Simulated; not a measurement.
# Cl2N2Ti2, PBE: a self-consistent calculation at fixed positions

Program: an electronic-structure code (development build), plane waves with its own PAW datasets. The cell is strained, with displaced atoms. It was generated, and needn't be a real material.

## Input

Lengths are in Å, energies in eV and positions fractional. Keys for the starting density, mixing and convergence are left out.

```yaml
crystal:
  lattice:
    - [3.823941, -0.008445, -0.086441]
    - [-0.006989, 3.222441, 0.020969]
    - [-0.171322, 0.050221, 7.566011]
  atoms:
    - { symbol: Cl, position: [0.005951, 0.94972, 0.329088] }
    - { symbol: Cl, position: [0.491801, 0.451771, 0.643639] }
    - { symbol: "N", position: [0.028613, 0.05274, 0.940296] }
    - { symbol: "N", position: [0.518034, 0.578897, 0.041488] }
    - { symbol: Ti, position: [0.03272, 0.485261, 0.093594] }
    - { symbol: Ti, position: [0.564971, 0.050693, 0.903459] }
kpoints:
  mp_grid: { grid: [5, 6, 3], shift: [0.0, 0.5, 0.0] }
magnetization:
  spin_polarized: false
scf:
  occupations: { method: fermi_dirac }
  lower_state_search: "off"
hamiltonian:
  pseudopotentials: { kind: paw }
  xc: pbe
basis:
  ecutwfc: 420
```

## Result

- Free energy: -7934.3639 eV per cell, -1322.3940 eV per atom (its zero depends on the PAW datasets)
- Energy extrapolated to zero smearing: -7934.3638 eV per cell
- Valence electrons: 48
- k-points at the start of the run: 45
- Spin: not polarised

Electrons near each atom are the smooth valence density's integral over a sphere (radii in Å: Cl 1.28, N 1.02, Ti 1.40). The spheres may overlap, only waves up to 11 Å⁻¹ are summed, and the values aren't ionic charges.

| Atom | Electrons |
|---|---|
| Cl 1 | 6.26 |
| Cl 2 | 6.23 |
| N 3 | 5.17 |
| N 4 | 5.13 |
| Ti 5 | 11.96 |
| Ti 6 | 12.19 |

Long-wave Fourier components of the smooth valence density, as its integral over the cell times exp(-iG·r), in electrons:

| h k l | d, Å | Re | Im |
|---|---|---|---|
| 0 0 1 | 7.560 | 19.9 | 0.13 |
| 1 0 0 | 3.821 | 0.47 | 1.02 |
| 0 0 2 | 3.780 | 9.08 | 0.18 |
| 1 0 -1 | 3.474 | 3.23 | 14.4 |
| 1 0 1 | 3.350 | -1.37 | -11.4 |
| 0 1 0 | 3.222 | -0.14 | -2.53 |
| 0 1 1 | 2.978 | 3.83 | 2.47 |
| 0 1 -1 | 2.950 | -3.33 | -5.96 |
| 1 0 -2 | 2.750 | 2.21 | 3.13 |
| 1 0 2 | 2.628 | -4.11 | -2.39 |
| 0 0 3 | 2.520 | 5.82 | 1.86 |
| 1 -1 0 | 2.468 | -1.61 | 2.37 |
| 0 1 2 | 2.468 | 0.03 | 17.7 |
| 1 1 0 | 2.458 | -0.98 | 3.22 |

This state isn't known to be the ground state.
